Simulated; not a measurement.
# Hg4Ca4O4S4, r2SCAN: a self-consistent calculation at fixed positions

Program: an electronic-structure code (development build), plane waves with its own PAW datasets. The cell is a known structure type with other elements put in, then strained and with its atoms displaced. It was generated, and needn't be a real material.

## Input

Lengths are in Å, energies in eV and positions fractional. Keys for the starting density, mixing and convergence are left out.

```yaml
crystal:
  lattice:
    - [9.9306, 0.105176, 0.044543]
    - [0.043772, 4.162067, 0.006834]
    - [0.045597, 0.016809, 10.091356]
  atoms:
    - { symbol: Hg, position: [0.159406, 0.258276, 0.609795] }
    - { symbol: Hg, position: [0.354464, 0.737541, 0.104697] }
    - { symbol: Hg, position: [0.656102, 0.256687, 0.907495] }
    - { symbol: Hg, position: [0.838072, 0.755442, 0.394153] }
    - { symbol: Ca, position: [0.478404, 0.23289, 0.393018] }
    - { symbol: Ca, position: [0.012805, 0.758052, 0.882146] }
    - { symbol: Ca, position: [0.976272, 0.241298, 0.106602] }
    - { symbol: Ca, position: [0.528821, 0.750734, 0.615851] }
    - { symbol: O, position: [0.143744, 0.260771, 0.819317] }
    - { symbol: O, position: [0.379477, 0.7685, 0.320662] }
    - { symbol: O, position: [0.616306, 0.258345, 0.658677] }
    - { symbol: O, position: [0.853466, 0.755075, 0.175545] }
    - { symbol: S, position: [0.205824, 0.244802, 0.398912] }
    - { symbol: S, position: [0.308972, 0.798424, 0.88681] }
    - { symbol: S, position: [0.695053, 0.248976, 0.089942] }
    - { symbol: S, position: [0.806823, 0.733779, 0.62395] }
kpoints:
  mp_grid: { grid: [2, 4, 2], shift: [0.0, 0.5, 0.0] }
magnetization:
  spin_polarized: false
scf:
  occupations: { method: fermi_dirac }
  lower_state_search: "off"
hamiltonian:
  pseudopotentials: { kind: paw }
  xc: r2scan
basis:
  ecutwfc: 500
```

## Result

- Free energy: -68492.3865 eV per cell, -4280.7742 eV per atom (its zero depends on the PAW datasets)
- Energy extrapolated to zero smearing: -68492.3537 eV per cell
- Valence electrons: 168
- k-points at the start of the run: 8
- Spin: not polarised

Electrons near each atom are the smooth valence density's integral over a sphere (radii in Å: Hg 1.40, Ca 1.40, O 0.95, S 1.32). The spheres may overlap, only waves up to 11 Å⁻¹ are summed, and the values aren't ionic charges.

| Atom | Electrons |
|---|---|
| Hg 1 | 18.75 |
| Hg 2 | 18.62 |
| Hg 3 | 19.01 |
| Hg 4 | 18.56 |
| Ca 5 | 8.44 |
| Ca 6 | 8.35 |
| Ca 7 | 8.37 |
| Ca 8 | 8.50 |
| O 9 | 5.52 |
| O 10 | 5.53 |
| O 11 | 5.53 |
| O 12 | 5.49 |
| S 13 | 5.42 |
| S 14 | 5.27 |
| S 15 | 6.15 |
| S 16 | 5.24 |

Long-wave Fourier components of the smooth valence density, as its integral over the cell times exp(-iG·r), in electrons:

| h k l | d, Å | Re | Im |
|---|---|---|---|
| 0 0 1 | 10.091 | 1.02 | 1.13 |
| 1 0 0 | 9.929 | -3.80 | 1.75 |
| 1 0 1 | 7.109 | -2.33 | 4.07 |
| 1 0 -1 | 7.046 | -7.15 | -0.29 |
| 0 0 2 | 5.045 | 14.4 | -1.86 |
| 2 0 0 | 4.964 | -11.9 | 1.64 |
| 1 0 2 | 4.514 | -20.5 | 5.14 |
| 1 0 -2 | 4.482 | 14.6 | 2.53 |
| 2 0 1 | 4.470 | 53.7 | 1.59 |
| 2 0 -1 | 4.439 | -51.6 | 1.53 |
| 0 1 0 | 4.161 | 0.42 | -0.21 |
| 1 1 0 | 3.867 | -3.03 | -0.78 |
| 0 1 1 | 3.851 | 27.5 | -2.01 |
| 0 1 -1 | 3.843 | -28.4 | 1.46 |

This state isn't known to be the ground state.
